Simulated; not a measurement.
# S2, PBE: a self-consistent calculation at fixed positions

Program: an electronic-structure code (development build), plane waves with its own PAW datasets. The system is an isolated atom, molecule or cluster in a periodic box.

## Input

Lengths are in Å, energies in eV and positions fractional. Keys for the starting density, mixing and convergence are left out.

```yaml
crystal:
  lattice:
    - [11.107689, 0.0, 0.0]
    - [0.0, 7.984798, 0.0]
    - [0.0, 0.0, 7.178904]
  atoms:
    - { symbol: S, position: [0.802813, 0.638735, 0.514336] }
    - { symbol: S, position: [0.636233, 0.544494, 0.398581] }
kpoints:
  mp_grid: { grid: [1, 1, 1], shift: [0.0, 0.0, 0.0] }
magnetization:
  spin_polarized: false
scf:
  occupations: { method: fermi_dirac }
  lower_state_search: "off"
hamiltonian:
  pseudopotentials: { kind: paw }
  xc: pbe
basis:
  ecutwfc: 420
```

## Result

- Free energy: -1802.0094 eV per cell, -901.0047 eV per atom (its zero depends on the PAW datasets)
- Energy extrapolated to zero smearing: -1801.8708 eV per cell
- Valence electrons: 12
- k-points at the start of the run: 1
- Spin: not polarised

Electrons near each atom are the smooth valence density's integral over a sphere (radii in Å: S 1.32). The spheres may overlap, only waves up to 11 Å⁻¹ are summed, and the values aren't ionic charges.

| Atom | Electrons |
|---|---|
| S 1 | 4.98 |
| S 2 | 4.98 |

Long-wave Fourier components of the smooth valence density, as its integral over the cell times exp(-iG·r), in electrons:

| h k l | d, Å | Re | Im |
|---|---|---|---|
| 1 0 0 | 11.108 | -1.86 | 9.59 |
| 0 1 0 | 7.985 | -8.46 | 5.49 |
| 0 0 1 | 7.179 | -9.21 | -2.59 |
| 1 1 0 | 6.484 | -2.56 | -6.34 |
| 1 -1 0 | 6.484 | 6.67 | -6.91 |
| 1 0 1 | 6.029 | 2.76 | -5.50 |
| 1 0 -1 | 6.029 | -0.77 | -9.41 |
| 2 0 0 | 5.554 | -4.38 | -1.77 |
| 0 1 1 | 5.338 | 6.85 | -2.13 |
| 0 1 -1 | 5.338 | 5.92 | -6.73 |
| 1 1 1 | 4.812 | 0.36 | 3.29 |
| 1 1 -1 | 4.812 | 4.64 | 6.01 |
| 1 -1 1 | 4.812 | -6.08 | 3.56 |
| 1 -1 -1 | 4.812 | -3.95 | 7.34 |

This state isn't known to be the ground state.
